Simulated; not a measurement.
# Ru4Er4Si4, r2SCAN: a self-consistent calculation at fixed positions

Program: an electronic-structure code (development build), plane waves with its own PAW datasets. The cell is a known structure type with other elements put in, at an estimated volume. It was generated, and needn't be a real material.

## Input

Lengths are in Å, energies in eV and positions fractional. Keys for the starting density, mixing and convergence are left out.

```yaml
crystal:
  lattice:
    - [6.775805, 0.0, 0.0]
    - [0.0, 4.223739, 0.0]
    - [0.0, 0.0, 7.086188]
  atoms:
    - { symbol: Ru, position: [0.34547, 0.25, 0.43771] }
    - { symbol: Ru, position: [0.15453, 0.75, 0.93771] }
    - { symbol: Ru, position: [0.84547, 0.25, 0.06229] }
    - { symbol: Ru, position: [0.65453, 0.75, 0.56229] }
    - { symbol: Er, position: [0.00745, 0.25, 0.6919] }
    - { symbol: Er, position: [0.49255, 0.75, 0.1919] }
    - { symbol: Er, position: [0.50745, 0.25, 0.8081] }
    - { symbol: Er, position: [0.99255, 0.75, 0.3081] }
    - { symbol: Si, position: [0.20722, 0.25, 0.10653] }
    - { symbol: Si, position: [0.29278, 0.75, 0.60653] }
    - { symbol: Si, position: [0.70722, 0.25, 0.39347] }
    - { symbol: Si, position: [0.79278, 0.75, 0.89347] }
kpoints:
  mp_grid: { grid: [3, 4, 3], shift: [0.5, 0.5, 0.5] }
magnetization:
  spin_polarized: false
scf:
  occupations: { method: gaussian, width: 0.0186 }
  lower_state_search: standard
hamiltonian:
  pseudopotentials: { kind: paw }
  xc: r2scan
basis:
  ecutwfc: 500
```

## Result

- Free energy: -74513.7435 eV per cell, -6209.4786 eV per atom (its zero depends on the PAW datasets)
- Energy extrapolated to zero smearing: -74513.7370 eV per cell
- Valence electrons: 168
- k-points at the start of the run: 18 (the crystal's symmetry wasn't imposed)
- Spin: not polarised

Electrons near each atom are the smooth valence density's integral over a sphere (radii in Å: Ru 1.40, Er 1.40, Si 1.40). The spheres may overlap, only waves up to 11 Å⁻¹ are summed, and the values aren't ionic charges.

| Atom | Electrons |
|---|---|
| Ru 1 | 15.43 |
| Ru 2 | 15.43 |
| Ru 3 | 15.43 |
| Ru 4 | 15.43 |
| Er 5 | 20.17 |
| Er 6 | 20.16 |
| Er 7 | 20.16 |
| Er 8 | 20.16 |
| Si 9 | 3.77 |
| Si 10 | 3.77 |
| Si 11 | 3.77 |
| Si 12 | 3.77 |

Long-wave Fourier components of the smooth valence density, as its integral over the cell times exp(-iG·r), in electrons:

| h k l | d, Å | Re | Im |
|---|---|---|---|
| 1 0 1 | 4.897 | 3.36 | 0.00 |
| 1 0 -1 | 4.897 | 3.36 | 0.00 |
| 0 1 1 | 3.628 | 39.2 | 0.00 |
| 0 1 -1 | 3.628 | -39.2 | 0.00 |
| 0 0 2 | 3.543 | -14.9 | 0.00 |
| 2 0 0 | 3.388 | 41.4 | 0.00 |
| 1 1 1 | 3.199 | 28.5 | -0.02 |
| 1 1 -1 | 3.199 | 28.5 | 0.02 |
| 1 -1 1 | 3.199 | -28.5 | -0.02 |
| 1 -1 -1 | 3.199 | -28.5 | 0.02 |
| 1 0 2 | 3.140 | 17.0 | 0.00 |
| 1 0 -2 | 3.140 | -17.0 | 0.00 |
| 2 0 1 | 3.057 | 17.6 | 0.00 |
| 2 0 -1 | 3.057 | -17.6 | 0.00 |

This state isn't known to be the ground state.
